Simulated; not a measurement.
# YRuZnB2, PBE: a self-consistent calculation at fixed positions

Program: an electronic-structure code (development build), plane waves with its own PAW datasets. The cell is a crystal's, with a point defect. It was generated, and needn't be a real material.

## Input

Lengths are in Å, energies in eV and positions fractional. Keys for the starting density, mixing and convergence are left out.

```yaml
crystal:
  lattice:
    - [0.022239, 3.827615, -0.022964]
    - [3.890136, 0.022239, 0.040019]
    - [1.910267, 1.951278, -4.52841]
  atoms:
    - { symbol: "Y", position: [0.078552, 0.021794, 0.974997] }
    - { symbol: Ru, position: [0.799204, 0.220168, 0.472664] }
    - { symbol: Zn, position: [0.179644, 0.816369, 0.514454] }
    - { symbol: B, position: [0.413339, 0.329852, 0.225832] }
    - { symbol: B, position: [0.618462, 0.560466, 0.786775] }
kpoints:
  mp_grid: { grid: [5, 5, 4], shift: [0.5, 0.5, 0.5] }
magnetization:
  spin_polarized: false
scf:
  occupations: { method: fermi_dirac }
  lower_state_search: "off"
hamiltonian:
  pseudopotentials: { kind: paw }
  xc: pbe
basis:
  ecutwfc: 420
```

## Result

- Free energy: -13357.1352 eV per cell, -2671.4270 eV per atom (its zero depends on the PAW datasets)
- Energy extrapolated to zero smearing: -13357.0813 eV per cell
- Valence electrons: 45
- k-points at the start of the run: 50
- Spin: not polarised

Electrons near each atom are the smooth valence density's integral over a sphere (radii in Å: Y 1.40, Ru 1.40, Zn 1.40, B 1.15). The spheres may overlap, only waves up to 11 Å⁻¹ are summed, and the values aren't ionic charges.

| Atom | Electrons |
|---|---|
| Y 1 | 9.04 |
| Ru 2 | 15.55 |
| Zn 3 | 12.24 |
| B 4 | 2.87 |
| B 5 | 2.70 |

Long-wave Fourier components of the smooth valence density, as its integral over the cell times exp(-iG·r), in electrons:

| h k l | d, Å | Re | Im |
|---|---|---|---|
| 0 0 1 | 4.536 | -14.2 | -0.09 |
| 0 1 0 | 3.602 | 9.67 | -4.37 |
| 0 1 1 | 3.548 | -4.76 | 1.63 |
| 1 0 1 | 3.542 | -1.30 | -4.12 |
| 1 0 0 | 3.511 | 10.0 | -0.45 |
| 1 1 1 | 2.744 | -10.4 | -1.57 |
| 1 -1 0 | 2.712 | -6.44 | -4.42 |
| 0 1 -1 | 2.411 | 2.10 | -0.19 |
| 1 0 2 | 2.387 | 6.32 | -0.42 |
| 0 1 2 | 2.364 | 12.3 | 0.51 |
| 1 0 -1 | 2.359 | -3.37 | -2.64 |
| 1 1 0 | 2.354 | 17.9 | -2.83 |
| 1 -1 1 | 2.352 | 16.0 | 1.76 |
| 1 1 2 | 2.342 | 18.1 | -0.64 |

This state isn't known to be the ground state.
